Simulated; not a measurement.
# ReH3, r2SCAN: a self-consistent calculation at fixed positions

Program: an electronic-structure code (development build), plane waves with its own PAW datasets. The system is an isolated atom, molecule or cluster in a periodic box.

## Input

Lengths are in Å, energies in eV and positions fractional. Keys for the starting density, mixing and convergence are left out.

```yaml
crystal:
  lattice:
    - [11.064514, 0.0, 0.0]
    - [0.0, 11.415881, 0.0]
    - [0.0, 0.0, 11.934757]
  atoms:
    - { symbol: Re, position: [0.506085525, 0.529677253, 0.511862691], spin: 2 }
    - { symbol: H, position: [0.58551486, 0.401727776, 0.538864501] }
    - { symbol: H, position: [0.41448514, 0.589330578, 0.615737754] }
    - { symbol: H, position: [0.517130079, 0.598272224, 0.384262246] }
kpoints:
  mp_grid: { grid: [1, 1, 1], shift: [0.0, 0.0, 0.0] }
magnetization:
  spin_polarized: true
scf:
  occupations: { method: fermi_dirac, width: 0.0468 }
hamiltonian:
  pseudopotentials: { kind: paw }
  xc: r2scan
basis:
  ecutwfc: 500
```

## Result

- Free energy: -10921.8437 eV per cell, -2730.4609 eV per atom (its zero depends on the PAW datasets)
- Energy extrapolated to zero smearing: -10921.8422 eV per cell
- Valence electrons: 18
- k-points at the start of the run: 1
- Spin: collinear
- Total spin moment of the cell: about 4.0 μB

Electrons near each atom are the smooth valence density's integral over a sphere (radii in Å: Re 1.40, H 0.66). The spheres may overlap, only waves up to 11 Å⁻¹ are summed, and the values aren't ionic charges. The spin moments are the program's own, from other spheres that don't overlap.

| Atom | Electrons | Spin moment, μB |
|---|---|---|
| Re 1 | 13.30 | 1.21 |
| H 2 | 0.69 | 0.03 |
| H 3 | 0.65 | -0.05 |
| H 4 | 0.68 | -0.01 |

Long-wave Fourier components of the smooth valence density, as its integral over the cell times exp(-iG·r), in electrons:

| h k l | d, Å | Re | Im |
|---|---|---|---|
| 0 0 1 | 11.935 | -16.7 | 1.32 |
| 0 1 0 | 11.416 | -16.3 | 3.17 |
| 1 0 0 | 11.065 | -16.9 | 0.63 |
| 0 1 1 | 8.250 | 15.3 | -4.01 |
| 0 1 -1 | 8.250 | 15.1 | -1.55 |
| 1 0 1 | 8.114 | 15.9 | -1.82 |
| 1 0 -1 | 8.114 | 15.4 | 0.44 |
| 1 1 0 | 7.945 | 15.9 | -3.61 |
| 1 -1 0 | 7.945 | 14.8 | 2.48 |
| 1 1 1 | 6.614 | -15.0 | 4.65 |
| 1 1 -1 | 6.614 | -14.5 | 1.93 |
| 1 -1 1 | 6.614 | -14.0 | -1.29 |
| 1 -1 -1 | 6.614 | -13.8 | -2.84 |
| 0 0 2 | 5.967 | 13.4 | -2.34 |

This state isn't known to be the ground state.
